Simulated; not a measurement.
# N8C4Pb4, r2SCAN: a self-consistent calculation at fixed positions

Program: an electronic-structure code (development build), plane waves with its own PAW datasets. The cell matches entry 2310547 of the Crystallography Open Database, at 0.990 times its volume per atom.

## Input

Lengths are in Å, energies in eV and positions fractional. Keys for the starting density, mixing and convergence are left out.

```yaml
crystal:
  lattice:
    - [5.534473, 0.0, 0.0]
    - [0.0, 11.692857, 0.0]
    - [0.0, 0.0, 3.854098]
  atoms:
    - { symbol: "N", position: [0.43, 0.144, 0.475] }
    - { symbol: "N", position: [0.57, 0.856, 0.975] }
    - { symbol: "N", position: [0.07, 0.644, 0.975] }
    - { symbol: "N", position: [0.93, 0.356, 0.475] }
    - { symbol: C, position: [0.62, 0.102, 0.46] }
    - { symbol: C, position: [0.38, 0.898, 0.96] }
    - { symbol: C, position: [0.88, 0.602, 0.96] }
    - { symbol: C, position: [0.12, 0.398, 0.46] }
    - { symbol: Pb, position: [0.1071, 0.1359, 0.0] }
    - { symbol: Pb, position: [0.8929, 0.8641, 0.5] }
    - { symbol: Pb, position: [0.3929, 0.6359, 0.5] }
    - { symbol: Pb, position: [0.6071, 0.3641, 0.0] }
    - { symbol: "N", position: [0.826, 0.059, 0.45] }
    - { symbol: "N", position: [0.174, 0.941, 0.95] }
    - { symbol: "N", position: [0.674, 0.559, 0.95] }
    - { symbol: "N", position: [0.326, 0.441, 0.45] }
kpoints:
  mp_grid: { grid: [3, 2, 5], shift: [0.5, 0.5, 0.5] }
magnetization:
  spin_polarized: false
scf:
  occupations: { method: fermi_dirac }
  lower_state_search: "off"
hamiltonian:
  pseudopotentials: { kind: paw }
  xc: r2scan
total_charge: 2
basis:
  ecutwfc: 500
```

## Result

- Free energy: -51779.5695 eV per cell, -3236.2231 eV per atom (its zero depends on the PAW datasets)
- Energy extrapolated to zero smearing: -51779.4751 eV per cell
- Valence electrons: 110
- k-points at the start of the run: 6
- Spin: not polarised

Electrons near each atom are the smooth valence density's integral over a sphere (radii in Å: N 1.02, C 1.06, Pb 1.40). The spheres may overlap, only waves up to 11 Å⁻¹ are summed, and the values aren't ionic charges.

| Atom | Electrons |
|---|---|
| N 1 | 5.36 |
| N 2 | 5.36 |
| N 3 | 5.36 |
| N 4 | 5.36 |
| C 5 | 5.37 |
| C 6 | 5.37 |
| C 7 | 5.37 |
| C 8 | 5.37 |
| Pb 9 | 11.75 |
| Pb 10 | 11.75 |
| Pb 11 | 11.75 |
| Pb 12 | 11.75 |
| N 13 | 5.25 |
| N 14 | 5.25 |
| N 15 | 5.25 |
| N 16 | 5.25 |

Long-wave Fourier components of the smooth valence density, as its integral over the cell times exp(-iG·r), in electrons:

| h k l | d, Å | Re | Im |
|---|---|---|---|
| 0 2 0 | 5.846 | 6.61 | 0.00 |
| 1 1 0 | 5.002 | 12.4 | 0.00 |
| 1 -1 0 | 5.002 | 12.4 | 0.00 |
| 1 2 0 | 4.019 | -13.2 | 0.00 |
| 1 -2 0 | 4.019 | 13.2 | 0.00 |
| 0 1 1 | 3.660 | -5.13 | -3.10 |
| 0 1 -1 | 3.660 | 5.13 | -3.10 |
| 1 3 0 | 3.187 | -3.67 | 0.00 |
| 1 -3 0 | 3.187 | -3.67 | 0.00 |
| 1 1 1 | 3.053 | 4.21 | -24.3 |
| 1 1 -1 | 3.053 | -4.21 | -24.3 |
| 1 -1 1 | 3.053 | 4.21 | -24.3 |
| 1 -1 -1 | 3.053 | -4.21 | -24.3 |
| 0 4 0 | 2.923 | -45.4 | 0.00 |

This state isn't known to be the ground state.
